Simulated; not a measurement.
# Se4CdAu2, r2SCAN: a self-consistent calculation at fixed positions

Program: an electronic-structure code (development build), plane waves with its own PAW datasets. The cell is a crystal's, with a point defect. It was generated, and needn't be a real material.

## Input

Lengths are in Å, energies in eV and positions fractional. Keys for the starting density, mixing and convergence are left out.

```yaml
crystal:
  lattice:
    - [-0.094424, 6.079246, 0.085127]
    - [6.155782, -0.094424, -0.166417]
    - [3.193338, 2.909207, -5.857466]
  atoms:
    - { symbol: Se, position: [0.405011, 0.390557, 0.718424] }
    - { symbol: Se, position: [0.599962, 0.147483, 0.274137] }
    - { symbol: Se, position: [0.828428, 0.846543, 0.758553] }
    - { symbol: Se, position: [0.085113, 0.513916, 0.252378] }
    - { symbol: Cd, position: [0.027959, 0.983112, 0.989952] }
    - { symbol: Au, position: [0.691765, 0.226891, 0.52083] }
    - { symbol: Au, position: [0.268228, 0.73376, 0.529045] }
kpoints:
  mp_grid: { grid: [4, 4, 3], shift: [0.0, 0.0, 0.0] }
magnetization:
  spin_polarized: false
scf:
  occupations: { method: fermi_dirac }
  lower_state_search: "off"
hamiltonian:
  pseudopotentials: { kind: paw }
  xc: r2scan
basis:
  ecutwfc: 500
```

## Result

- Free energy: -56505.7214 eV per cell, -8072.2459 eV per atom (its zero depends on the PAW datasets)
- Energy extrapolated to zero smearing: -56505.6241 eV per cell
- Valence electrons: 122
- k-points at the start of the run: 26
- Spin: not polarised

Electrons near each atom are the smooth valence density's integral over a sphere (radii in Å: Se 1.40, Cd 1.40, Au 1.40). The spheres may overlap, only waves up to 11 Å⁻¹ are summed, and the values aren't ionic charges.

| Atom | Electrons |
|---|---|
| Se 1 | 15.20 |
| Se 2 | 15.01 |
| Se 3 | 14.83 |
| Se 4 | 14.90 |
| Cd 5 | 18.55 |
| Au 6 | 18.08 |
| Au 7 | 17.80 |

Long-wave Fourier components of the smooth valence density, as its integral over the cell times exp(-iG·r), in electrons:

| h k l | d, Å | Re | Im |
|---|---|---|---|
| 0 0 1 | 5.809 | -19.3 | 6.14 |
| 0 1 1 | 5.559 | 4.41 | 10.1 |
| 1 0 0 | 5.444 | 5.26 | 1.51 |
| 1 0 1 | 5.325 | 26.0 | -6.59 |
| 0 1 0 | 5.315 | 9.39 | -5.28 |
| 1 -1 0 | 4.387 | -11.6 | -2.41 |
| 1 1 1 | 4.258 | -16.1 | 1.91 |
| 1 -1 -1 | 3.603 | 38.7 | -46.1 |
| 1 1 2 | 3.465 | 50.8 | -41.9 |
| 1 -1 1 | 3.406 | 40.4 | 38.3 |
| 1 1 0 | 3.404 | 26.8 | 45.2 |
| 0 1 2 | 3.360 | 21.3 | 14.0 |
| 1 0 -1 | 3.306 | 25.4 | 3.69 |
| 1 0 2 | 3.226 | 3.92 | -2.36 |

This state isn't known to be the ground state.
